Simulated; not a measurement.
# Mo3H3Sb2, PBE: a self-consistent calculation at fixed positions

Program: an electronic-structure code (development build), plane waves with its own PAW datasets. The cell is a known structure type with other elements put in, then strained and with its atoms displaced. It was generated, and needn't be a real material.

## Input

Lengths are in Å, energies in eV and positions fractional. Keys for the starting density, mixing and convergence are left out.

```yaml
crystal:
  lattice:
    - [2.616274, 4.495411, -0.032054]
    - [-2.652471, 4.516309, -0.026182]
    - [-2.646996, 1.47467, 5.847726]
  atoms:
    - { symbol: Mo, position: [0.491321, 0.993858, 0.477951] }
    - { symbol: Mo, position: [0.075807, 0.861605, 0.251056] }
    - { symbol: Mo, position: [0.902035, 0.167758, 0.750264] }
    - { symbol: H, position: [0.499697, 0.464555, 0.994723] }
    - { symbol: H, position: [0.028691, 0.466322, 0.009773] }
    - { symbol: H, position: [0.478391, 6.6e-05, 0.982681] }
    - { symbol: Sb, position: [0.227426, 0.503513, 0.751409] }
    - { symbol: Sb, position: [0.719257, 0.523537, 0.278592] }
kpoints:
  mp_grid: { grid: [4, 5, 3], shift: [0.5, 0.5, 0.5] }
magnetization:
  spin_polarized: false
scf:
  occupations: { method: fermi_dirac, width: 0.0494 }
  lower_state_search: "off"
hamiltonian:
  pseudopotentials: { kind: paw }
  xc: pbe
basis:
  ecutwfc: 420
```

## Result

- Free energy: -27874.0359 eV per cell, -3484.2545 eV per atom (its zero depends on the PAW datasets)
- Energy extrapolated to zero smearing: -27873.9909 eV per cell
- Valence electrons: 75
- k-points at the start of the run: 30
- Spin: not polarised

Electrons near each atom are the smooth valence density's integral over a sphere (radii in Å: Mo 1.40, H 0.66, Sb 1.40). The spheres may overlap, only waves up to 11 Å⁻¹ are summed, and the values aren't ionic charges.

| Atom | Electrons |
|---|---|
| Mo 1 | 12.14 |
| Mo 2 | 12.28 |
| Mo 3 | 12.31 |
| H 4 | 0.54 |
| H 5 | 0.54 |
| H 6 | 0.54 |
| Sb 7 | 13.09 |
| Sb 8 | 13.09 |

Long-wave Fourier components of the smooth valence density, as its integral over the cell times exp(-iG·r), in electrons:

| h k l | d, Å | Re | Im |
|---|---|---|---|
| 0 0 1 | 5.854 | -11.2 | -1.36 |
| 0 1 1 | 4.413 | 9.26 | -4.32 |
| 1 0 0 | 4.380 | 5.92 | 0.33 |
| 1 1 0 | 4.378 | 6.97 | -1.47 |
| 0 1 0 | 4.057 | -1.32 | 0.89 |
| 1 0 -1 | 4.042 | -1.69 | -5.79 |
| 1 1 1 | 3.988 | -4.88 | 2.34 |
| 1 1 -1 | 3.165 | 18.9 | 3.07 |
| 0 1 2 | 3.157 | 14.9 | -1.47 |
| 1 0 1 | 3.140 | 17.0 | 2.00 |
| 0 0 2 | 2.927 | -22.6 | 5.49 |
| 0 1 -1 | 2.790 | -18.9 | 1.41 |
| 1 0 -2 | 2.788 | -16.5 | 1.86 |
| 1 1 2 | 2.753 | -16.4 | -2.47 |

This state isn't known to be the ground state.
